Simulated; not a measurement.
# Te2BrIBi2, PBE: a self-consistent calculation at fixed positions

Program: an electronic-structure code (development build), plane waves with its own PAW datasets. The cell is a crystal's, with a point defect. It was generated, and needn't be a real material.

## Input

Lengths are in Å, energies in eV and positions fractional. Keys for the starting density, mixing and convergence are left out.

```yaml
crystal:
  lattice:
    - [6.489615, 3.749885, 0.027136]
    - [-2.14919, 3.72561, -0.020973]
    - [0.03783, -0.016245, 6.781444]
  atoms:
    - { symbol: Te, position: [0.330858, 0.056035, 0.416752] }
    - { symbol: Te, position: [0.867527, 0.449704, 0.418102] }
    - { symbol: Br, position: [0.157793, 0.46119, 0.714196] }
    - { symbol: I, position: [0.659401, 0.992977, 0.720225] }
    - { symbol: Bi, position: [0.014774, 0.017082, 0.007107] }
    - { symbol: Bi, position: [0.516886, 0.481074, 0.001082] }
kpoints:
  mp_grid: { grid: [3, 4, 3], shift: [0.5, 0.5, 0.5] }
magnetization:
  spin_polarized: true
scf:
  occupations: { method: fermi_dirac }
hamiltonian:
  pseudopotentials: { kind: paw }
  xc: pbe
total_charge: 1
basis:
  ecutwfc: 420
```

## Result

- Free energy: -49054.5399 eV per cell, -8175.7566 eV per atom (its zero depends on the PAW datasets)
- Energy extrapolated to zero smearing: -49054.4563 eV per cell
- Valence electrons: 85
- k-points at the start of the run: 18
- Spin: collinear, with every site's spin moment under 0.01 μB

Electrons near each atom are the smooth valence density's integral over a sphere (radii in Å: Te 1.40, Br 1.40, I 1.40, Bi 1.40). The spheres may overlap, only waves up to 11 Å⁻¹ are summed, and the values aren't ionic charges.

| Atom | Electrons |
|---|---|
| Te 1 | 13.81 |
| Te 2 | 13.82 |
| Br 3 | 5.93 |
| I 4 | 14.96 |
| Bi 5 | 12.48 |
| Bi 6 | 12.53 |

Long-wave Fourier components of the smooth valence density, as its integral over the cell times exp(-iG·r), in electrons:

| h k l | d, Å | Re | Im |
|---|---|---|---|
| 1 0 0 | 7.495 | -2.27 | 6.12 |
| 0 0 1 | 6.781 | -3.05 | 5.64 |
| 1 0 1 | 5.047 | -9.58 | -5.76 |
| 1 0 -1 | 5.010 | 6.85 | 6.54 |
| 0 1 0 | 4.301 | 8.30 | -10.7 |
| 2 0 0 | 3.748 | 5.31 | 2.28 |
| 1 1 0 | 3.732 | -3.58 | -6.62 |
| 1 -1 0 | 3.729 | 0.33 | -4.41 |
| 0 1 -1 | 3.648 | 2.01 | -3.38 |
| 0 1 1 | 3.616 | -4.43 | 11.6 |
| 0 0 2 | 3.390 | 14.5 | 11.5 |
| 2 0 1 | 3.290 | 45.0 | -20.1 |
| 1 -1 1 | 3.284 | 7.37 | 6.99 |
| 1 1 -1 | 3.276 | 47.2 | 12.9 |

This state isn't known to be the ground state.
